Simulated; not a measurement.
# Ba2Ag4S4, r2SCAN: a self-consistent calculation at fixed positions

Program: an electronic-structure code (development build), plane waves with its own PAW datasets. The cell is strained, with displaced atoms. It was generated, and needn't be a real material.

## Input

Lengths are in Å, energies in eV and positions fractional. Keys for the starting density, mixing and convergence are left out.

```yaml
crystal:
  lattice:
    - [6.62324, 3.968569, -0.017881]
    - [-2.0844, 3.754926, 0.007911]
    - [4.332668, 0.109593, 7.001687]
  atoms:
    - { symbol: Ba, position: [0.014494, 0.981, 0.018139] }
    - { symbol: Ba, position: [0.526055, 0.466605, 0.985222] }
    - { symbol: Ag, position: [0.363324, 0.30013, 0.590781] }
    - { symbol: Ag, position: [0.858354, 0.802675, 0.587836] }
    - { symbol: Ag, position: [0.130554, 0.161531, 0.364932] }
    - { symbol: Ag, position: [0.680761, 0.685845, 0.361774] }
    - { symbol: S, position: [0.064459, 0.513282, 0.219378] }
    - { symbol: S, position: [0.516876, 0.156234, 0.257625] }
    - { symbol: S, position: [0.46367, 0.897008, 0.76531] }
    - { symbol: S, position: [0.96725, 0.390842, 0.7555] }
kpoints:
  mp_grid: { grid: [3, 5, 3], shift: [0.0, 0.5, 0.5] }
magnetization:
  spin_polarized: false
scf:
  occupations: { method: fermi_dirac }
  lower_state_search: "off"
hamiltonian:
  pseudopotentials: { kind: paw }
  xc: r2scan
basis:
  ecutwfc: 500
```

## Result

- Free energy: -45976.8411 eV per cell, -4597.6841 eV per atom (its zero depends on the PAW datasets)
- Energy extrapolated to zero smearing: -45976.8411 eV per cell
- Valence electrons: 120
- k-points at the start of the run: 23
- Spin: not polarised

Electrons near each atom are the smooth valence density's integral over a sphere (radii in Å: Ba 1.40, Ag 1.40, S 1.32). The spheres may overlap, only waves up to 11 Å⁻¹ are summed, and the values aren't ionic charges.

| Atom | Electrons |
|---|---|
| Ba 1 | 7.47 |
| Ba 2 | 7.45 |
| Ag 3 | 18.06 |
| Ag 4 | 18.00 |
| Ag 5 | 18.12 |
| Ag 6 | 17.98 |
| S 7 | 5.55 |
| S 8 | 5.43 |
| S 9 | 5.35 |
| S 10 | 5.32 |

Long-wave Fourier components of the smooth valence density, as the integral over the cell of the density times exp(-iG·r), in electrons:

| h k l | d, Å | Re | Im |
|---|---|---|---|
| 0 0 1 | 7.014 | -35.2 | -7.86 |
| 1 0 0 | 6.775 | 3.77 | 2.35 |
| 1 0 1 | 6.748 | -0.97 | -6.87 |
| 0 1 0 | 4.109 | 0.69 | -2.61 |
| 0 1 -1 | 4.100 | -0.85 | 0.04 |
| 1 0 -1 | 4.008 | -2.82 | 1.96 |
| 1 0 2 | 3.991 | -2.84 | 1.15 |
| 2 0 1 | 3.858 | -19.9 | -4.58 |
| 1 1 0 | 3.805 | -28.6 | -0.44 |
| 1 -1 1 | 3.700 | -29.8 | -3.72 |
| 0 0 2 | 3.507 | 3.55 | 2.17 |
| 2 0 0 | 3.388 | 4.73 | 0.46 |
| 2 0 2 | 3.374 | 43.3 | 7.98 |
| 1 1 1 | 3.346 | 6.90 | -2.17 |

This state isn't known to be the ground state.
